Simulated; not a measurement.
# NbN, r2SCAN +U with spin-orbit coupling: a self-consistent calculation at fixed positions

Program: an electronic-structure code (development build), plane waves with its own PAW datasets. The cell is a known structure type with other elements put in, at an estimated volume. It was generated, and needn't be a real material.

## Input

Lengths are in Å, energies in eV and positions fractional. Keys for the starting density, mixing and convergence are left out.

```yaml
crystal:
  lattice:
    - [0.0, 2.31741224, 2.31741224]
    - [2.31741224, 0.0, 2.31741224]
    - [2.31741224, 2.31741224, 0.0]
  atoms:
    - { symbol: Nb, position: [0.0, 0.0, 0.0] }
    - { symbol: "N", position: [0.25, 0.25, 0.25] }
kpoints:
  mp_grid: { grid: [7, 7, 7], shift: [0.0, 0.0, 0.0] }
magnetization:
  noncollinear: true
  spin_orbit: true
scf:
  occupations: { method: fermi_dirac, width: 0.0923 }
hamiltonian:
  pseudopotentials: { kind: paw_fr }
  xc: r2scan
  hubbard:
    projectors: all-electron-ortho-atomic
    sites: [{ species: Nb, l: d, u: 4.06, j: 0.77 }]
basis:
  ecutwfc: 500
```

## Result

- Free energy: -4940.8302 eV per cell, -2470.4151 eV per atom (its zero depends on the PAW datasets)
- Energy extrapolated to zero smearing: -4940.8154 eV per cell
- Valence electrons: 18
- k-points at the start of the run: 20
- Spin: spinor wavefunctions, with every site's spin moment under 0.01 μB

Electrons near each atom are the smooth valence density's integral over a sphere (radii in Å: Nb 1.40, N 1.02). The spheres may overlap, only waves up to 11 Å⁻¹ are summed, and the values aren't ionic charges.

| Atom | Electrons |
|---|---|
| Nb 1 | 11.96 |
| N 2 | 5.28 |

Eigenvalues of the Hubbard occupation matrices (spin and orbital together):

- Nb 1 4d: 0.30 0.30 0.30 0.30 0.44 0.44 0.45 0.45 0.45 0.45

Long-wave Fourier components of the smooth valence density, as the integral over the cell of the density times exp(-iG·r), in electrons:

| h k l | d, Å | Re | Im |
|---|---|---|---|
| 0 0 1 | 2.676 | 5.92 | -3.11 |
| 0 1 0 | 2.676 | 5.92 | -3.11 |
| 1 0 0 | 2.676 | 5.92 | -3.11 |
| 1 1 1 | 2.676 | 5.92 | 3.11 |
| 0 1 1 | 2.317 | 2.09 | 0.00 |
| 1 0 1 | 2.317 | 2.09 | 0.00 |
| 1 1 0 | 2.317 | 2.09 | 0.00 |
| 0 1 -1 | 1.639 | 3.76 | 0.00 |
| 1 0 -1 | 1.639 | 3.76 | 0.00 |
| 1 1 2 | 1.639 | 3.76 | 0.00 |
| 1 -1 0 | 1.639 | 3.76 | 0.00 |
| 1 2 1 | 1.639 | 3.76 | 0.00 |
| 2 1 1 | 1.639 | 3.76 | 0.00 |
| 0 1 2 | 1.397 | 1.37 | 0.81 |

A later search on this cell and these settings reached a state 19 meV per atom lower, so the state above isn't the ground state.
